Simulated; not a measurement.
# BeK4As2, a composed functional: a self-consistent calculation at fixed positions

Program: an electronic-structure code (development build), plane waves with its own PAW datasets. The cell is strained, with displaced atoms. It was generated, and needn't be a real material.

## Input

Lengths are in Å, energies in eV and positions fractional. Keys for the starting density, mixing and convergence are left out.

```yaml
crystal:
  lattice:
    - [2.881801, 5.087179, 0.076972]
    - [-2.724171, 4.996172, -0.008521]
    - [0.076885, -3.301284, 8.522945]
  atoms:
    - { symbol: Be, position: [0.985451, 0.009833, 0.980996] }
    - { symbol: K, position: [0.393812, 0.370044, 0.092265] }
    - { symbol: K, position: [0.575009, 0.660312, 0.878772] }
    - { symbol: As, position: [0.041336, 0.088903, 0.227569] }
    - { symbol: As, position: [0.950095, 0.925777, 0.756427] }
    - { symbol: K, position: [0.192698, 0.155201, 0.599395] }
    - { symbol: K, position: [0.830022, 0.781604, 0.406583] }
kpoints:
  mp_grid: { grid: [2, 2, 1], shift: [0, 0, 0] }
magnetization:
  spin_polarized: false
scf:
  occupations: { method: fermi_dirac }
hamiltonian:
  pseudopotentials: { kind: paw }
  xc: { preset: r2scan0, exx: 0.179 }
basis:
  ecutwfc: 500
```

## Result

The hybrid ran on the mesh above. Its free energy and density were then corrected to a 4×4×2 mesh, by adding the change that an r2SCAN run showed between the two meshes.

- Free energy: -15994.2751 eV per cell, -2284.8964 eV per atom (its zero depends on the PAW datasets)
- Valence electrons: 68
- k-points at the start of the run: 4
- Spin: not polarised

Electrons near each atom are the smooth valence density's integral over a sphere (radii in Å: Be 1.31, K 1.40, As 1.40). The spheres may overlap, only waves up to 11 Å⁻¹ are summed, and the values aren't ionic charges.

| Atom | Electrons |
|---|---|
| Be 1 | 2.27 |
| K 2 | 7.84 |
| K 3 | 7.84 |
| As 4 | 14.09 |
| As 5 | 14.26 |
| K 6 | 7.84 |
| K 7 | 7.85 |

Long-wave Fourier components of the smooth valence density, as its integral over the cell times exp(-iG·r), in electrons:

| h k l | d, Å | Re | Im |
|---|---|---|---|
| 0 0 1 | 8.542 | 3.66 | 1.67 |
| 1 1 -1 | 4.933 | 15.8 | -0.62 |
| 1 0 0 | 4.903 | 20.5 | -0.73 |
| 0 1 0 | 4.732 | 20.5 | 0.72 |
| 1 1 0 | 4.711 | 11.2 | -1.42 |
| 1 0 -1 | 4.578 | -5.29 | 0.28 |
| 0 1 -1 | 4.551 | 4.59 | -4.03 |
| 0 0 2 | 4.271 | -16.0 | -1.85 |
| 1 0 1 | 3.988 | -13.7 | -2.65 |
| 1 1 -2 | 3.936 | -18.3 | 4.37 |
| 0 1 1 | 3.822 | -18.0 | 0.57 |
| 1 1 1 | 3.617 | 5.32 | 1.67 |
| 0 1 -2 | 3.551 | 1.84 | 2.98 |
| 1 0 -2 | 3.508 | -3.91 | 0.62 |

This state isn't known to be the ground state.
